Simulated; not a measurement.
# BiAgCs2Br6Cl, a composed functional: a self-consistent calculation at fixed positions

Program: an electronic-structure code (development build), plane waves with its own PAW datasets. The cell is a crystal's, with a point defect. It was generated, and needn't be a real material.

## Input

Lengths are in Å, energies in eV and positions fractional. Keys for the starting density, mixing and convergence are left out.

```yaml
crystal:
  lattice:
    - [0.156261, 5.889794, 5.848566]
    - [5.855973, 0.104469, 5.900359]
    - [5.861116, 5.94673, 0.099326]
  atoms:
    - { symbol: Bi, position: [0.008298, 0.026934, 0.955244] }
    - { symbol: Ag, position: [0.466272, 0.515329, 0.529989] }
    - { symbol: Cs, position: [0.274511, 0.232664, 0.23025] }
    - { symbol: Cs, position: [0.788291, 0.722133, 0.733132] }
    - { symbol: Br, position: [0.248419, 0.750145, 0.24057] }
    - { symbol: Br, position: [0.239404, 0.784186, 0.719796] }
    - { symbol: Br, position: [0.738157, 0.229127, 0.752331] }
    - { symbol: Br, position: [0.734549, 0.271081, 0.25455] }
    - { symbol: Br, position: [0.231137, 0.269682, 0.745713] }
    - { symbol: Br, position: [0.74465, 0.718926, 0.263035] }
    - { symbol: Cl, position: [0.190511, 0.818977, 0.519183] }
kpoints:
  mp_grid: { grid: [3, 3, 3], shift: [0.5, 0.5, 0.0] }
magnetization:
  spin_polarized: false
scf:
  occupations: { method: fermi_dirac }
  lower_state_search: "off"
hamiltonian:
  pseudopotentials: { kind: paw }
  xc:
    exchange: { pbe: { weight: 1.0, kappa: 0.473, mu: 0.143 } }
    correlation: pbesol
total_charge: -1
basis:
  ecutwfc: 420
```

## Result

- Free energy: -48527.7132 eV per cell, -4411.6103 eV per atom (its zero depends on the PAW datasets)
- Energy extrapolated to zero smearing: -48527.6534 eV per cell
- Valence electrons: 102
- k-points at the start of the run: 14
- Spin: not polarised

Electrons near each atom are the smooth valence density's integral over a sphere (radii in Å: Bi 1.40, Ag 1.40, Cs 1.40, Br 1.40, Cl 1.28). The spheres may overlap, only waves up to 11 Å⁻¹ are summed, and the values aren't ionic charges.

| Atom | Electrons |
|---|---|
| Bi 1 | 12.80 |
| Ag 2 | 18.11 |
| Cs 3 | 6.67 |
| Cs 4 | 6.68 |
| Br 5 | 6.14 |
| Br 6 | 6.99 |
| Br 7 | 6.06 |
| Br 8 | 6.03 |
| Br 9 | 6.09 |
| Br 10 | 6.04 |
| Cl 11 | 7.00 |

Long-wave Fourier components of the smooth valence density, as its integral over the cell times exp(-iG·r), in electrons:

| h k l | d, Å | Re | Im |
|---|---|---|---|
| 1 1 1 | 6.863 | -12.8 | 2.77 |
| 0 0 1 | 6.708 | -12.0 | 7.13 |
| 0 1 0 | 6.702 | -3.19 | 4.64 |
| 1 0 0 | 6.621 | -1.43 | -9.66 |
| 1 0 1 | 5.864 | 25.6 | 11.3 |
| 1 1 0 | 5.823 | 32.8 | -1.41 |
| 0 1 1 | 5.777 | 24.4 | -9.30 |
| 1 1 2 | 4.173 | 30.0 | -1.63 |
| 1 2 1 | 4.155 | 23.3 | -3.29 |
| 2 1 1 | 4.148 | 25.1 | 3.17 |
| 0 1 -1 | 4.116 | 23.2 | -10.4 |
| 1 -1 0 | 4.060 | 21.5 | -2.46 |
| 1 0 -1 | 4.049 | 21.5 | 2.98 |
| 2 1 2 | 3.572 | -4.58 | -1.00 |

This state isn't known to be the ground state.
